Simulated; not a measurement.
# Ge4Ca2Be4, r2SCAN: a self-consistent calculation at fixed positions

Program: an electronic-structure code (development build), plane waves with its own PAW datasets. The cell is strained, with displaced atoms. It was generated, and needn't be a real material.

## Input

Lengths are in Å, energies in eV and positions fractional. Keys for the starting density, mixing and convergence are left out.

```yaml
crystal:
  lattice:
    - [4.072241, -0.005889, -0.005564]
    - [-0.005889, 4.096313, -0.015617]
    - [-0.013731, -0.038538, 10.077448]
  atoms:
    - { symbol: Ge, position: [0.267651, 0.241591, 0.374751] }
    - { symbol: Ge, position: [0.744476, 0.769646, 0.630606] }
    - { symbol: Ca, position: [0.247954, 0.224533, 0.744439] }
    - { symbol: Ca, position: [0.758274, 0.745586, 0.254602] }
    - { symbol: Be, position: [0.260535, 0.257827, 0.107328] }
    - { symbol: Be, position: [0.75253, 0.759546, 0.891274] }
    - { symbol: Ge, position: [0.743474, 0.253667, 0.006447] }
    - { symbol: Ge, position: [0.24091, 0.735578, 0.997423] }
    - { symbol: Be, position: [0.75934, 0.256812, 0.500621] }
    - { symbol: Be, position: [0.250036, 0.746049, 0.495265] }
kpoints:
  mp_grid: { grid: [5, 5, 2], shift: [0.5, 0.5, 0.0] }
magnetization:
  spin_polarized: false
scf:
  occupations: { method: gaussian, width: 0.0305 }
  lower_state_search: "off"
hamiltonian:
  pseudopotentials: { kind: paw }
  xc: r2scan
basis:
  ecutwfc: 500
```

## Result

- Free energy: -21230.5518 eV per cell, -2123.0552 eV per atom (its zero depends on the PAW datasets)
- Energy extrapolated to zero smearing: -21230.5506 eV per cell
- Valence electrons: 84
- k-points at the start of the run: 26
- Spin: not polarised

Electrons near each atom are the smooth valence density's integral over a sphere (radii in Å: Ge 1.40, Ca 1.40, Be 1.31). The spheres may overlap, only waves up to 11 Å⁻¹ are summed, and the values aren't ionic charges.

| Atom | Electrons |
|---|---|
| Ge 1 | 13.14 |
| Ge 2 | 13.12 |
| Ca 3 | 8.46 |
| Ca 4 | 8.48 |
| Be 5 | 2.04 |
| Be 6 | 1.99 |
| Ge 7 | 13.19 |
| Ge 8 | 13.18 |
| Be 9 | 1.80 |
| Be 10 | 1.80 |

Long-wave Fourier components of the smooth valence density, as its integral over the cell times exp(-iG·r), in electrons:

| h k l | d, Å | Re | Im |
|---|---|---|---|
| 0 0 1 | 10.077 | 6.81 | -0.05 |
| 0 0 2 | 5.039 | 10.8 | -0.59 |
| 0 1 0 | 4.096 | 1.60 | -0.04 |
| 1 0 0 | 4.072 | -1.01 | 0.05 |
| 0 1 -1 | 3.805 | 1.84 | -1.59 |
| 0 1 1 | 3.785 | -6.89 | 2.21 |
| 1 0 -1 | 3.779 | 4.32 | -0.14 |
| 1 0 1 | 3.772 | -1.96 | 0.66 |
| 0 0 3 | 3.359 | 35.0 | -1.58 |
| 0 1 -2 | 3.190 | -18.8 | -0.06 |
| 1 0 -2 | 3.171 | -19.3 | -0.06 |
| 0 1 2 | 3.167 | 14.7 | -1.48 |
| 1 0 2 | 3.163 | 18.9 | -1.34 |
| 1 -1 0 | 2.892 | 10.4 | -1.53 |

This state isn't known to be the ground state.
